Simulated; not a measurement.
# Mg2Ni, PBE with spin-orbit coupling: a self-consistent calculation at fixed positions

Program: an electronic-structure code (development build), plane waves with its own PAW datasets. The cell is a crystal's, with a point defect. It was generated, and needn't be a real material.

## Input

Lengths are in Å, energies in eV and positions fractional. Keys for the starting density, mixing and convergence are left out.

```yaml
crystal:
  lattice:
    - [0.081571, 3.703439, 3.611727]
    - [3.582437, 0.082269, 3.611029]
    - [3.748185, 3.86849, -0.083479]
  atoms:
    - { symbol: Mg, position: [0.254629, 0.238813, 0.250574] }
    - { symbol: Mg, position: [0.74664, 0.743109, 0.729497] }
    - { symbol: Ni, position: [0.493271, 0.494541, 0.513816], spin: 2, spin_axis: [0.69577, 0.7181, -0.0155] }
kpoints:
  mp_grid: { grid: [4, 4, 4], shift: [0.0, 0.0, 0.5] }
magnetization:
  noncollinear: true
  spin_orbit: true
scf:
  occupations: { method: fermi_dirac, width: 0.0494 }
hamiltonian:
  pseudopotentials: { kind: paw_fr }
  xc: pbe
basis:
  ecutwfc: 420
```

## Result

- Free energy: -9685.6578 eV per cell, -3228.5526 eV per atom (its zero depends on the PAW datasets)
- Energy extrapolated to zero smearing: -9685.6481 eV per cell
- Valence electrons: 38
- k-points at the start of the run: 64
- Spin: spinor wavefunctions, with every site's spin moment under 0.01 μB

Electrons near each atom are the smooth valence density's integral over a sphere (radii in Å: Mg 1.40, Ni 1.38). The spheres may overlap, only waves up to 11 Å⁻¹ are summed, and the values aren't ionic charges.

| Atom | Electrons |
|---|---|
| Mg 1 | 8.64 |
| Mg 2 | 8.64 |
| Ni 3 | 17.08 |

Long-wave Fourier components of the smooth valence density, as the integral over the cell of the density times exp(-iG·r), in electrons:

| h k l | d, Å | Re | Im |
|---|---|---|---|
| 0 0 1 | 4.399 | -16.7 | 1.31 |
| 1 1 1 | 4.268 | -14.3 | 0.32 |
| 1 0 0 | 4.147 | -15.8 | -0.65 |
| 0 1 0 | 4.143 | -15.2 | -0.51 |
| 1 0 1 | 3.738 | -0.33 | -1.57 |
| 1 1 0 | 3.652 | -0.41 | 0.33 |
| 0 1 1 | 3.618 | -0.27 | -2.59 |
| 1 1 2 | 2.691 | 25.8 | 1.11 |
| 0 1 -1 | 2.640 | 25.9 | 1.45 |
| 1 0 -1 | 2.599 | 25.7 | 0.74 |
| 2 1 1 | 2.585 | 25.5 | 1.86 |
| 1 2 1 | 2.542 | 25.3 | 2.53 |
| 1 -1 0 | 2.517 | 25.3 | -0.69 |
| 1 0 2 | 2.304 | -9.59 | 1.77 |

This state isn't known to be the ground state.
